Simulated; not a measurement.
# Be2Na, a composed functional: a self-consistent calculation at fixed positions

Program: an electronic-structure code (development build), plane waves with its own PAW datasets. The cell is a known structure type with other elements put in, at an estimated volume. It was generated, and needn't be a real material.

## Input

Lengths are in Å, energies in eV and positions fractional. Keys for the starting density, mixing and convergence are left out.

```yaml
crystal:
  lattice:
    - [0.0, 2.566439, 2.566439]
    - [2.566439, 0.0, 2.566439]
    - [2.566439, 2.566439, 0.0]
  atoms:
    - { symbol: Be, position: [0.25, 0.25, 0.25] }
    - { symbol: Be, position: [0.75, 0.75, 0.75] }
    - { symbol: Na, position: [0.0, 0.0, 0.0] }
kpoints:
  mp_grid: { grid: [6, 6, 6], shift: [0.0, 0.0, 0.0] }
magnetization:
  spin_polarized: false
scf:
  occupations: { method: tetrahedron }
  lower_state_search: "off"
hamiltonian:
  pseudopotentials: { kind: paw }
  xc:
    exchange: { pbe: { weight: 1.0, kappa: 0.673, mu: 0.2733 } }
    correlation: pbesol
basis:
  ecutwfc: 420
```

## Result

- Free energy: -1675.1528 eV per cell, -558.3843 eV per atom (its zero depends on the PAW datasets)
- Valence electrons: 13
- k-points at the start of the run: 16
- Spin: not polarised

Electrons near each atom are the smooth valence density's integral over a sphere (radii in Å: Be 1.31, Na 1.40). The spheres may overlap, only waves up to 11 Å⁻¹ are summed, and the values aren't ionic charges.

| Atom | Electrons |
|---|---|
| Be 1 | 1.80 |
| Be 2 | 1.80 |
| Na 3 | 9.23 |

Long-wave Fourier components of the smooth valence density, as its integral over the cell times exp(-iG·r), in electrons:

| h k l | d, Å | Re | Im |
|---|---|---|---|
| 0 0 1 | 2.963 | 6.55 | 0.00 |
| 0 1 0 | 2.963 | 6.55 | 0.00 |
| 1 0 0 | 2.963 | 6.55 | 0.00 |
| 1 1 1 | 2.963 | 6.55 | 0.00 |
| 0 1 1 | 2.566 | 5.57 | 0.00 |
| 1 0 1 | 2.566 | 5.57 | 0.00 |
| 1 1 0 | 2.566 | 5.57 | 0.00 |
| 0 1 -1 | 1.815 | 4.85 | 0.00 |
| 1 0 -1 | 1.815 | 4.85 | 0.00 |
| 1 1 2 | 1.815 | 4.85 | 0.00 |
| 1 2 1 | 1.815 | 4.85 | 0.00 |
| 1 -1 0 | 1.815 | 4.85 | 0.00 |
| 2 1 1 | 1.815 | 4.85 | 0.00 |
| 0 1 2 | 1.548 | 4.16 | 0.00 |

This state isn't known to be the ground state.
